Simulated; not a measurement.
# Ir4Sr2, PBE: a self-consistent calculation at fixed positions

Program: an electronic-structure code (development build), plane waves with its own PAW datasets. The cell matches entry 1523825 of the Crystallography Open Database, at 0.944 times its volume per atom.

## Input

Lengths are in Å, energies in eV and positions fractional. Keys for the starting density, mixing and convergence are left out.

```yaml
crystal:
  lattice:
    - [0.0, 3.849739, 3.849739]
    - [3.849739, 0.0, 3.849739]
    - [3.849739, 3.849739, 0.0]
  atoms:
    - { symbol: Ir, position: [0.625, 0.625, 0.625] }
    - { symbol: Ir, position: [0.125, 0.625, 0.625] }
    - { symbol: Ir, position: [0.625, 0.625, 0.125] }
    - { symbol: Ir, position: [0.625, 0.125, 0.625] }
    - { symbol: Sr, position: [0.0, 0.0, 0.0] }
    - { symbol: Sr, position: [0.25, 0.25, 0.25] }
kpoints:
  mp_grid: { grid: [4, 4, 4], shift: [0.0, 0.0, 0.0] }
magnetization:
  spin_polarized: false
scf:
  occupations: { method: fermi_dirac }
  lower_state_search: "off"
hamiltonian:
  pseudopotentials: { kind: paw }
  xc: pbe
basis:
  ecutwfc: 420
```

## Result

- Free energy: -54831.2375 eV per cell, -9138.5396 eV per atom (its zero depends on the PAW datasets)
- Energy extrapolated to zero smearing: -54831.1480 eV per cell
- Valence electrons: 88
- k-points at the start of the run: 8
- Spin: not polarised

Electrons near each atom are the smooth valence density's integral over a sphere (radii in Å: Ir 1.40, Sr 1.40). The spheres may overlap, only waves up to 11 Å⁻¹ are summed, and the values aren't ionic charges.

| Atom | Electrons |
|---|---|
| Ir 1 | 15.99 |
| Ir 2 | 15.99 |
| Ir 3 | 15.99 |
| Ir 4 | 15.99 |
| Sr 5 | 8.25 |
| Sr 6 | 8.25 |

Long-wave Fourier components of the smooth valence density, as its integral over the cell times exp(-iG·r), in electrons:

| h k l | d, Å | Re | Im |
|---|---|---|---|
| 0 0 1 | 4.445 | -11.9 | 11.9 |
| 0 1 0 | 4.445 | -11.9 | 11.9 |
| 1 0 0 | 4.445 | -11.9 | 11.9 |
| 1 1 1 | 4.445 | -11.9 | -11.9 |
| 0 1 -1 | 2.722 | 7.97 | 0.00 |
| 1 0 -1 | 2.722 | 7.97 | 0.00 |
| 1 1 2 | 2.722 | 7.97 | 0.00 |
| 1 2 1 | 2.722 | 7.97 | 0.00 |
| 1 -1 0 | 2.722 | 7.97 | 0.00 |
| 2 1 1 | 2.722 | 7.97 | 0.00 |
| 0 1 2 | 2.321 | 13.5 | 13.5 |
| 0 2 1 | 2.321 | 13.5 | 13.5 |
| 1 0 2 | 2.321 | 13.5 | 13.5 |
| 1 1 -1 | 2.321 | 13.5 | -13.5 |

This state isn't known to be the ground state.
